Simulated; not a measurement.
# Ni2Y2In4, PBE: a self-consistent calculation at fixed positions

Program: an electronic-structure code (development build), plane waves with its own PAW datasets. The cell is strained, with displaced atoms. It was generated, and needn't be a real material.

## Input

Lengths are in Å, energies in eV and positions fractional. Keys for the starting density, mixing and convergence are left out.

```yaml
crystal:
  lattice:
    - [4.43728, -0.003098, 0.008527]
    - [2.222381, -5.340641, 0.012724]
    - [-0.014426, 0.011854, -7.458061]
  atoms:
    - { symbol: Ni, position: [0.7925, 0.439559, 0.744121] }
    - { symbol: Ni, position: [0.202074, 0.566351, 0.254829] }
    - { symbol: "Y", position: [0.071385, 0.855881, 0.761337] }
    - { symbol: "Y", position: [0.928776, 0.139889, 0.25463] }
    - { symbol: In, position: [0.366737, 0.280136, 0.95002] }
    - { symbol: In, position: [0.645518, 0.717944, 0.462294] }
    - { symbol: In, position: [0.637436, 0.727771, 0.046868] }
    - { symbol: In, position: [0.34108, 0.29222, 0.549449] }
kpoints:
  mp_grid: { grid: [5, 4, 3], shift: [0.0, 0.5, 0.0] }
magnetization:
  spin_polarized: false
scf:
  occupations: { method: methfessel_paxton, width: 0.0511 }
  lower_state_search: "off"
hamiltonian:
  pseudopotentials: { kind: paw }
  xc: pbe
basis:
  ecutwfc: 420
```

## Result

- Free energy: -41771.5514 eV per cell, -5221.4439 eV per atom (its zero depends on the PAW datasets)
- Energy extrapolated to zero smearing: -41771.5514 eV per cell
- Valence electrons: 110
- k-points at the start of the run: 30
- Spin: not polarised

Electrons near each atom are the smooth valence density's integral over a sphere (radii in Å: Ni 1.38, Y 1.40, In 1.40). The spheres may overlap, only waves up to 11 Å⁻¹ are summed, and the values aren't ionic charges.

| Atom | Electrons |
|---|---|
| Ni 1 | 17.54 |
| Ni 2 | 17.48 |
| Y 3 | 8.81 |
| Y 4 | 8.78 |
| In 5 | 11.52 |
| In 6 | 11.55 |
| In 7 | 11.52 |
| In 8 | 11.56 |

Long-wave Fourier components of the smooth valence density, as its integral over the cell times exp(-iG·r), in electrons:

| h k l | d, Å | Re | Im |
|---|---|---|---|
| 0 0 1 | 7.458 | -0.94 | 1.03 |
| 0 1 0 | 5.339 | -28.2 | 0.95 |
| 0 1 -1 | 4.348 | -9.17 | 1.29 |
| 0 1 1 | 4.335 | 14.1 | -0.47 |
| 1 1 0 | 4.100 | -8.39 | 0.49 |
| 1 0 0 | 4.096 | -2.15 | -0.16 |
| 0 0 2 | 3.729 | -12.8 | 0.27 |
| 1 1 -1 | 3.600 | -15.7 | 1.50 |
| 1 0 -1 | 3.593 | 13.8 | 0.92 |
| 1 0 1 | 3.586 | -16.5 | -0.77 |
| 1 1 1 | 3.585 | 17.1 | 0.46 |
| 0 1 -2 | 3.062 | 13.8 | -0.71 |
| 0 1 2 | 3.053 | 13.5 | 1.41 |
| 1 2 0 | 2.778 | 14.0 | -0.71 |

This state isn't known to be the ground state.
